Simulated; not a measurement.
# I3CsGe, PBE: a self-consistent calculation at fixed positions

Program: an electronic-structure code (development build), plane waves with its own PAW datasets. The cell is strained, with displaced atoms. It was generated, and needn't be a real material.

## Input

Lengths are in Å, energies in eV and positions fractional. Keys for the starting density, mixing and convergence are left out.

```yaml
crystal:
  lattice:
    - [4.17041, 2.315984, 3.738132]
    - [-4.113513, 2.29972, 3.681994]
    - [0.014363, -4.478474, 3.616433]
  atoms:
    - { symbol: I, position: [0.51012, 0.99407, 0.511471], spin: 0.2 }
    - { symbol: I, position: [0.515889, 0.515499, 0.988678], spin: 0.2 }
    - { symbol: I, position: [0.988354, 0.491447, 0.51874], spin: 0.2 }
    - { symbol: Cs, position: [0.005988, 0.001836, 0.018727], spin: 0.2 }
    - { symbol: Ge, position: [0.545096, 0.558958, 0.528836], spin: 0.2 }
kpoints:
  mp_grid: { grid: [3, 3, 3], shift: [0.5, 0.0, 0.0] }
magnetization:
  spin_polarized: true
scf:
  occupations: { method: fermi_dirac, width: 0.0307 }
hamiltonian:
  pseudopotentials: { kind: paw }
  xc: pbe
basis:
  ecutwfc: 420
total_charge: 1.0
```

## Result

- Free energy: -32513.0531 eV per cell, -6502.6106 eV per atom (its zero depends on the PAW datasets)
- Energy extrapolated to zero smearing: -32513.0432 eV per cell
- Valence electrons: 73
- k-points at the start of the run: 14
- Spin: collinear
- Total spin moment of the cell: about 0.3 μB

Electrons near each atom are the smooth valence density's integral over a sphere (radii in Å: I 1.40, Cs 1.40, Ge 1.40). The spheres may overlap, only waves up to 11 Å⁻¹ are summed, and the values aren't ionic charges. The spin moments are the program's own, from other spheres that don't overlap.

| Atom | Electrons | Spin moment, μB |
|---|---|---|
| I 1 | 15.03 | 0.06 |
| I 2 | 15.04 | 0.07 |
| I 3 | 14.99 | 0.03 |
| Cs 4 | 6.64 | 0.00 |
| Ge 5 | 12.63 | 0.01 |

Long-wave Fourier components of the smooth valence density, as its integral over the cell times exp(-iG·r), in electrons:

| h k l | d, Å | Re | Im |
|---|---|---|---|
| 1 0 0 | 6.029 | -19.8 | 6.68 |
| 0 1 0 | 5.952 | -19.4 | 5.57 |
| 0 0 1 | 5.713 | -20.0 | 5.21 |
| 1 0 1 | 4.341 | 2.00 | -6.67 |
| 1 1 0 | 4.336 | 0.91 | -11.0 |
| 0 1 1 | 4.300 | 1.60 | -6.59 |
| 1 -1 0 | 4.142 | 3.26 | 1.84 |
| 1 0 -1 | 3.976 | 3.49 | -0.89 |
| 0 1 -1 | 3.963 | 2.97 | 1.24 |
| 1 1 1 | 3.678 | 32.2 | 4.67 |
| 1 -1 1 | 3.359 | 26.4 | -1.77 |
| 1 -1 -1 | 3.347 | 26.7 | -2.00 |
| 1 1 -1 | 3.267 | 26.2 | 5.07 |
| 2 0 0 | 3.014 | 41.1 | -7.14 |

This state isn't known to be the ground state.
